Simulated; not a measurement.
# Bi2Mg2Cs, r2SCAN: a self-consistent calculation at fixed positions

Program: an electronic-structure code (development build), plane waves with its own PAW datasets. The cell is a known structure type with other elements put in, then strained and with its atoms displaced. It was generated, and needn't be a real material.

## Input

Lengths are in Å, energies in eV and positions fractional. Keys for the starting density, mixing and convergence are left out.

```yaml
crystal:
  lattice:
    - [2.54465, 4.38965, 0.002699]
    - [-2.490723, 4.358515, 0.018735]
    - [-0.027122, 0.020931, 8.426958]
  atoms:
    - { symbol: Bi, position: [0.408045, 0.328909, 0.23087] }
    - { symbol: Bi, position: [0.657142, 0.658306, 0.694075] }
    - { symbol: Mg, position: [0.331682, 0.40923, 0.633338] }
    - { symbol: Mg, position: [0.622444, 0.666118, 0.409282] }
    - { symbol: Cs, position: [0.08192, 0.860113, 0.005219] }
kpoints:
  mp_grid: { grid: [4, 4, 2], shift: [0.5, 0.5, 0.5] }
magnetization:
  spin_polarized: false
scf:
  occupations: { method: gaussian, width: 0.1122 }
  lower_state_search: "off"
hamiltonian:
  pseudopotentials: { kind: paw }
  xc: r2scan
basis:
  ecutwfc: 500
```

## Result

- Free energy: -34360.3103 eV per cell, -6872.0621 eV per atom (its zero depends on the PAW datasets)
- Energy extrapolated to zero smearing: -34360.2971 eV per cell
- Valence electrons: 59
- k-points at the start of the run: 16
- Spin: not polarised

Electrons near each atom are the smooth valence density's integral over a sphere (radii in Å: Bi 1.40, Mg 1.40, Cs 1.40). The spheres may overlap, only waves up to 11 Å⁻¹ are summed, and the values aren't ionic charges.

| Atom | Electrons |
|---|---|
| Bi 1 | 12.94 |
| Bi 2 | 13.14 |
| Mg 3 | 8.84 |
| Mg 4 | 9.03 |
| Cs 5 | 6.74 |

Long-wave Fourier components of the smooth valence density, as its integral over the cell times exp(-iG·r), in electrons:

| h k l | d, Å | Re | Im |
|---|---|---|---|
| 0 0 1 | 8.427 | -9.61 | 0.90 |
| 1 0 0 | 4.387 | -20.6 | -0.71 |
| 1 1 0 | 4.374 | -2.82 | 2.78 |
| 0 1 0 | 4.341 | -18.7 | 6.14 |
| 0 0 2 | 4.213 | -11.0 | -10.4 |
| 1 0 -1 | 3.896 | 17.7 | -8.99 |
| 1 1 1 | 3.890 | 16.2 | 4.73 |
| 1 0 1 | 3.886 | 6.58 | -2.60 |
| 1 1 -1 | 3.874 | -1.49 | 9.56 |
| 0 1 1 | 3.872 | 2.06 | -6.62 |
| 0 1 -1 | 3.846 | 21.7 | -0.20 |
| 1 0 -2 | 3.044 | 18.1 | -2.79 |
| 1 1 2 | 3.042 | 15.6 | -3.68 |
| 0 1 2 | 3.035 | 1.54 | 13.3 |

This state isn't known to be the ground state.
